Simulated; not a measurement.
# Cd6Y2, PBE with spin-orbit coupling: a self-consistent calculation at fixed positions

Program: an electronic-structure code (development build), plane waves with its own PAW datasets. The cell matches entry 1524117 of the Crystallography Open Database, at 1.040 times its volume per atom.

## Input

Lengths are in Å, energies in eV and positions fractional. Keys for the starting density, mixing and convergence are left out.

```yaml
crystal:
  lattice:
    - [3.56873629, 5.50408164, 0.0]
    - [3.56873629, -5.50408164, 0.0]
    - [0.0, 0.0, -4.9011861]
  atoms:
    - { symbol: Cd, position: [0.8249, 0.1751, 0.75] }
    - { symbol: Cd, position: [0.1751, 0.8249, 0.25] }
    - { symbol: "Y", position: [0.3679, 0.6321, 0.75] }
    - { symbol: "Y", position: [0.6321, 0.3679, 0.25] }
    - { symbol: Cd, position: [0.3079, 0.1179, 0.75] }
    - { symbol: Cd, position: [0.6921, 0.8821, 0.25] }
    - { symbol: Cd, position: [0.1179, 0.3079, 0.25] }
    - { symbol: Cd, position: [0.8821, 0.6921, 0.75] }
kpoints:
  mp_grid: { grid: [3, 3, 4], shift: [0.0, 0.0, 0.5] }
magnetization:
  noncollinear: true
  spin_orbit: true
scf:
  occupations: { method: gaussian, width: 0.0992 }
hamiltonian:
  pseudopotentials: { kind: paw_fr }
  xc: pbe
basis:
  ecutwfc: 420
```

## Result

- Free energy: -57244.1058 eV per cell, -7155.5132 eV per atom (its zero depends on the PAW datasets)
- Energy extrapolated to zero smearing: -57244.0935 eV per cell
- Valence electrons: 142
- k-points at the start of the run: 8
- Spin: spinor wavefunctions, with every site's spin moment under 0.01 μB

Electrons near each atom are the smooth valence density's integral over a sphere (radii in Å: Cd 1.40, Y 1.40). The spheres may overlap, only waves up to 11 Å⁻¹ are summed, and the values aren't ionic charges.

| Atom | Electrons |
|---|---|
| Cd 1 | 18.75 |
| Cd 2 | 18.75 |
| Y 3 | 8.80 |
| Y 4 | 8.80 |
| Cd 5 | 18.77 |
| Cd 6 | 18.77 |
| Cd 7 | 18.77 |
| Cd 8 | 18.77 |

Long-wave Fourier components of the smooth valence density, as its integral over the cell times exp(-iG·r), in electrons:

| h k l | d, Å | Re | Im |
|---|---|---|---|
| 0 1 0 | 5.989 | 18.0 | 0.00 |
| 1 0 0 | 5.989 | 18.0 | 0.00 |
| 1 -1 0 | 5.504 | 3.66 | 0.00 |
| 0 1 1 | 3.793 | 9.77 | 0.00 |
| 0 1 -1 | 3.793 | -9.77 | 0.00 |
| 1 0 1 | 3.793 | -9.77 | 0.00 |
| 1 0 -1 | 3.793 | 9.77 | 0.00 |
| 1 -1 1 | 3.660 | 19.2 | 0.00 |
| 1 -1 -1 | 3.660 | -19.2 | 0.00 |
| 1 1 0 | 3.569 | -11.1 | 0.00 |
| 2 -1 0 | 3.263 | -22.0 | 0.00 |
| 1 -2 0 | 3.263 | -22.0 | 0.00 |
| 0 2 0 | 2.994 | -34.4 | 0.00 |
| 2 0 0 | 2.994 | -34.4 | 0.00 |

This state isn't known to be the ground state.
